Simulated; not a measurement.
# VCl2Ca2O2, PBE with spin-orbit coupling: a self-consistent calculation at fixed positions

Program: an electronic-structure code (development build), plane waves with its own PAW datasets. The cell is a known structure type with other elements put in, at an estimated volume. It was generated, and needn't be a real material.

## Input

Lengths are in Å, energies in eV and positions fractional. Keys for the starting density, mixing and convergence are left out.

```yaml
crystal:
  lattice:
    - [0.0, 3.918919, 0.0]
    - [3.918919, 0.0, 0.0]
    - [1.959459, 1.959459, -7.614992]
  atoms:
    - { symbol: V, position: [0.5, 0.5, 0.0], spin: 2, spin_axis: [0.0, 1.0, 0.0] }
    - { symbol: Cl, position: [0.31738, 0.31738, 0.36524] }
    - { symbol: Cl, position: [0.68262, 0.68262, 0.63476] }
    - { symbol: Ca, position: [0.10434, 0.10434, 0.79132] }
    - { symbol: Ca, position: [0.89566, 0.89566, 0.20868] }
    - { symbol: O, position: [0.5, 0.0, 0.0] }
    - { symbol: O, position: [0.0, 0.5, 0.0] }
kpoints:
  mp_grid: { grid: [5, 5, 3], shift: [0.5, 0.5, 0.0] }
magnetization:
  noncollinear: true
  spin_orbit: true
scf:
  occupations: { method: fermi_dirac, width: 0.1116 }
hamiltonian:
  pseudopotentials: { kind: paw_fr }
  xc: pbe
basis:
  ecutwfc: 420
```

## Result

- Free energy: -9850.8726 eV per cell, -1407.2675 eV per atom (its zero depends on the PAW datasets)
- Energy extrapolated to zero smearing: -9850.8243 eV per cell
- Valence electrons: 59
- k-points at the start of the run: 38
- Spin: spinor wavefunctions
- Total spin moment of the cell: about (0.0, 3.0, 0.0) μB

Electrons near each atom are the smooth valence density's integral over a sphere (radii in Å: V 1.40, Cl 1.28, Ca 1.40, O 0.95). The spheres may overlap, only waves up to 11 Å⁻¹ are summed, and the values aren't ionic charges. The spin moments are the program's own, under a smooth weight round each atom that overlaps its neighbours', so an atom can show some of a neighbour's spin and they needn't add up to the total.

| Atom | Electrons | Spin moment (x, y, z), μB |
|---|---|---|
| V 1 | 12.90 | 0.00, 2.11, 0.00 |
| Cl 2 | 6.25 | 0.00, 0.06, 0.00 |
| Cl 3 | 6.25 | 0.00, 0.06, 0.00 |
| Ca 4 | 8.45 | 0.00, 0.06, 0.00 |
| Ca 5 | 8.45 | 0.00, 0.06, 0.00 |
| O 6 | 5.75 | 0.00, 0.24, 0.00 |
| O 7 | 5.75 | 0.00, 0.24, 0.00 |

Long-wave Fourier components of the smooth valence density, as its integral over the cell times exp(-iG·r), in electrons:

| h k l | d, Å | Re | Im |
|---|---|---|---|
| 0 0 1 | 7.615 | 19.7 | 0.00 |
| 0 0 2 | 3.808 | 7.23 | 0.00 |
| 0 1 0 | 3.795 | -2.91 | 0.00 |
| 0 1 1 | 3.795 | -2.91 | 0.00 |
| 1 0 0 | 3.795 | -2.91 | 0.00 |
| 1 0 1 | 3.795 | -2.91 | 0.00 |
| 0 1 2 | 3.102 | -5.87 | 0.00 |
| 0 1 -1 | 3.102 | -5.87 | 0.00 |
| 1 0 2 | 3.102 | -5.87 | 0.00 |
| 1 0 -1 | 3.102 | -5.87 | 0.00 |
| 1 1 1 | 2.771 | 16.1 | 0.00 |
| 1 -1 0 | 2.771 | 16.1 | 0.00 |
| 1 1 0 | 2.604 | -1.75 | 0.00 |
| 1 1 2 | 2.604 | -1.75 | 0.00 |

This state isn't known to be the ground state.
